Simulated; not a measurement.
# Si2Sr2Au2, PBE: a self-consistent calculation at fixed positions

Program: an electronic-structure code (development build), plane waves with its own PAW datasets. The cell is a known structure type with other elements put in, then strained and with its atoms displaced. It was generated, and needn't be a real material.

## Input

Lengths are in Å, energies in eV and positions fractional. Keys for the starting density, mixing and convergence are left out.

```yaml
crystal:
  lattice:
    - [4.471737, -0.026808, 0.049499]
    - [-2.259085, 3.802783, 0.024582]
    - [0.087108, 0.100244, 7.939457]
  atoms:
    - { symbol: Si, position: [0.315257, 0.623426, 0.769693] }
    - { symbol: Si, position: [0.662259, 0.347803, 0.300334] }
    - { symbol: Sr, position: [0.956638, 0.968969, 0.994799] }
    - { symbol: Sr, position: [0.005708, 0.978096, 0.50434] }
    - { symbol: Au, position: [0.357596, 0.684223, 0.240956] }
    - { symbol: Au, position: [0.652526, 0.298791, 0.757144] }
kpoints:
  mp_grid: { grid: [5, 5, 3], shift: [0.5, 0.5, 0.0] }
magnetization:
  spin_polarized: false
scf:
  occupations: { method: fermi_dirac, width: 0.1138 }
  lower_state_search: "off"
hamiltonian:
  pseudopotentials: { kind: paw }
  xc: pbe
basis:
  ecutwfc: 420
```

## Result

- Free energy: -34661.6172 eV per cell, -5776.9362 eV per atom (its zero depends on the PAW datasets)
- Energy extrapolated to zero smearing: -34661.5216 eV per cell
- Valence electrons: 66
- k-points at the start of the run: 38
- Spin: not polarised

Electrons near each atom are the smooth valence density's integral over a sphere (radii in Å: Si 1.40, Sr 1.40, Au 1.40). The spheres may overlap, only waves up to 11 Å⁻¹ are summed, and the values aren't ionic charges.

| Atom | Electrons |
|---|---|
| Si 1 | 3.35 |
| Si 2 | 3.30 |
| Sr 3 | 8.14 |
| Sr 4 | 8.15 |
| Au 5 | 17.94 |
| Au 6 | 17.99 |

Long-wave Fourier components of the smooth valence density, as its integral over the cell times exp(-iG·r), in electrons:

| h k l | d, Å | Re | Im |
|---|---|---|---|
| 0 0 1 | 7.936 | 1.15 | 0.67 |
| 0 0 2 | 3.968 | -19.6 | 1.39 |
| 1 -1 0 | 3.872 | -4.55 | 0.73 |
| 1 0 0 | 3.829 | -6.82 | 1.82 |
| 0 1 0 | 3.788 | -0.49 | 1.22 |
| 1 0 1 | 3.493 | -19.2 | 2.09 |
| 1 -1 1 | 3.488 | 18.8 | 0.67 |
| 1 -1 -1 | 3.471 | -19.8 | 3.75 |
| 0 1 1 | 3.454 | 21.8 | 2.34 |
| 1 0 -1 | 3.406 | 17.4 | -0.20 |
| 0 1 -1 | 3.385 | -22.3 | -0.41 |
| 1 0 2 | 2.801 | 19.9 | 0.61 |
| 1 -1 2 | 2.780 | 22.5 | -1.78 |
| 0 1 2 | 2.776 | 19.0 | 1.55 |

This state isn't known to be the ground state.
